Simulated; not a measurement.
# CsCl, B3LYP: a self-consistent calculation at fixed positions

Program: an electronic-structure code (development build), plane waves with its own PAW datasets. The cell matches entry 9009743 of the Crystallography Open Database, at 1.011 times its volume per atom.

## Input

Lengths are in Å, energies in eV and positions fractional. Keys for the starting density, mixing and convergence are left out.

```yaml
crystal:
  lattice:
    - [4.130644, 0.0, 0.0]
    - [0.0, 4.130644, 0.0]
    - [0.0, 0.0, 4.130644]
  atoms:
    - { symbol: Cs, position: [0.0, 0.0, 0.0] }
    - { symbol: Cl, position: [0.5, 0.5, 0.5] }
kpoints:
  mp_grid: { grid: [3, 3, 3], shift: [0, 0, 0] }
magnetization:
  spin_polarized: false
scf:
  occupations: { method: fermi_dirac }
hamiltonian:
  pseudopotentials: { kind: paw }
  xc: b3lyp
basis:
  ecutwfc: 420
```

## Result

The hybrid ran on the mesh above. Its free energy and density were then corrected to a 4×4×4 mesh, by adding the change that a BLYP run showed between the two meshes.

- Free energy: -6775.7740 eV per cell, -3387.8870 eV per atom (its zero depends on the PAW datasets)
- Valence electrons: 16
- k-points at the start of the run: 4
- Spin: not polarised

Electrons near each atom are the smooth valence density's integral over a sphere (radii in Å: Cs 1.40, Cl 1.28). The spheres may overlap, only waves up to 11 Å⁻¹ are summed, and the values aren't ionic charges.

| Atom | Electrons |
|---|---|
| Cs 1 | 6.69 |
| Cl 2 | 6.23 |

Long-wave Fourier components of the smooth valence density, as its integral over the cell times exp(-iG·r), in electrons:

| h k l | d, Å | Re | Im |
|---|---|---|---|
| 0 0 1 | 4.131 | -0.22 | 0.00 |
| 0 1 0 | 4.131 | -0.22 | 0.00 |
| 1 0 0 | 4.131 | -0.22 | 0.00 |
| 0 1 1 | 2.921 | 6.26 | 0.00 |
| 0 1 -1 | 2.921 | 6.26 | 0.00 |
| 1 0 1 | 2.921 | 6.26 | 0.00 |
| 1 0 -1 | 2.921 | 6.26 | 0.00 |
| 1 1 0 | 2.921 | 6.26 | 0.00 |
| 1 -1 0 | 2.921 | 6.26 | 0.00 |
| 1 1 1 | 2.385 | -0.67 | 0.00 |
| 1 1 -1 | 2.385 | -0.67 | 0.00 |
| 1 -1 1 | 2.385 | -0.67 | 0.00 |
| 1 -1 -1 | 2.385 | -0.67 | 0.00 |
| 0 0 2 | 2.065 | 2.28 | 0.00 |

This state isn't known to be the ground state.
